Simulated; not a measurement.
# CdAs2N6, a composed functional: a self-consistent calculation at fixed positions

Program: an electronic-structure code (development build), plane waves with its own PAW datasets. The cell is a known structure type with other elements put in, at an estimated volume. It was generated, and needn't be a real material.

## Input

Lengths are in Å, energies in eV and positions fractional. Keys for the starting density, mixing and convergence are left out.

```yaml
crystal:
  lattice:
    - [4.853821, 0.0, 0.0]
    - [-2.42691, 4.203534, 0.0]
    - [0.0, 0.0, 4.893139]
  atoms:
    - { symbol: Cd, position: [0.0, 0.0, 0.0] }
    - { symbol: As, position: [0.33333, 0.66667, 0.5] }
    - { symbol: As, position: [0.66667, 0.33333, 0.5] }
    - { symbol: "N", position: [0.6243, 0.0, 0.2913] }
    - { symbol: "N", position: [0.0, 0.6243, 0.2913] }
    - { symbol: "N", position: [0.3757, 0.3757, 0.2913] }
    - { symbol: "N", position: [0.0, 0.3757, 0.7087] }
    - { symbol: "N", position: [0.3757, 0.0, 0.7087] }
    - { symbol: "N", position: [0.6243, 0.6243, 0.7087] }
kpoints:
  mp_grid: { grid: [3, 3, 2], shift: [0, 0, 0] }
magnetization:
  spin_polarized: false
scf:
  occupations: { method: cold, width: 0.1937 }
hamiltonian:
  pseudopotentials: { kind: paw }
  xc: { preset: r2scan0, exx: 0.359 }
basis:
  ecutwfc: 500
```

## Result

The hybrid ran on the mesh above. Its free energy and density were then corrected to a 4×4×4 mesh, by adding the change that an r2SCAN run showed between the two meshes.

- Free energy: -20281.4812 eV per cell, -2253.4979 eV per atom (its zero depends on the PAW datasets)
- Valence electrons: 80
- k-points at the start of the run: 6
- Spin: not polarised

Electrons near each atom are the smooth valence density's integral over a sphere (radii in Å: Cd 1.40, As 1.40, N 1.02). The spheres may overlap, only waves up to 11 Å⁻¹ are summed, and the values aren't ionic charges.

| Atom | Electrons |
|---|---|
| Cd 1 | 18.75 |
| As 2 | 16.51 |
| As 3 | 16.51 |
| N 4 | 4.91 |
| N 5 | 4.91 |
| N 6 | 4.91 |
| N 7 | 4.91 |
| N 8 | 4.91 |
| N 9 | 4.91 |

Long-wave Fourier components of the smooth valence density, as its integral over the cell times exp(-iG·r), in electrons:

| h k l | d, Å | Re | Im |
|---|---|---|---|
| 0 0 1 | 4.893 | -14.6 | 0.00 |
| 0 1 0 | 4.204 | 0.82 | 0.00 |
| 1 0 0 | 4.204 | 0.82 | 0.00 |
| 1 -1 0 | 4.204 | 0.82 | 0.00 |
| 0 1 1 | 3.188 | 24.9 | 0.00 |
| 0 1 -1 | 3.188 | 24.9 | 0.00 |
| 1 -1 1 | 3.188 | 24.9 | 0.00 |
| 1 -1 -1 | 3.188 | 24.9 | 0.00 |
| 1 0 1 | 3.188 | 24.9 | 0.00 |
| 1 0 -1 | 3.188 | 24.9 | 0.00 |
| 0 0 2 | 2.447 | 14.4 | 0.00 |
| 1 -2 0 | 2.427 | 20.8 | 0.00 |
| 1 1 0 | 2.427 | 20.8 | 0.00 |
| 2 -1 0 | 2.427 | 20.8 | 0.00 |

This state isn't known to be the ground state.
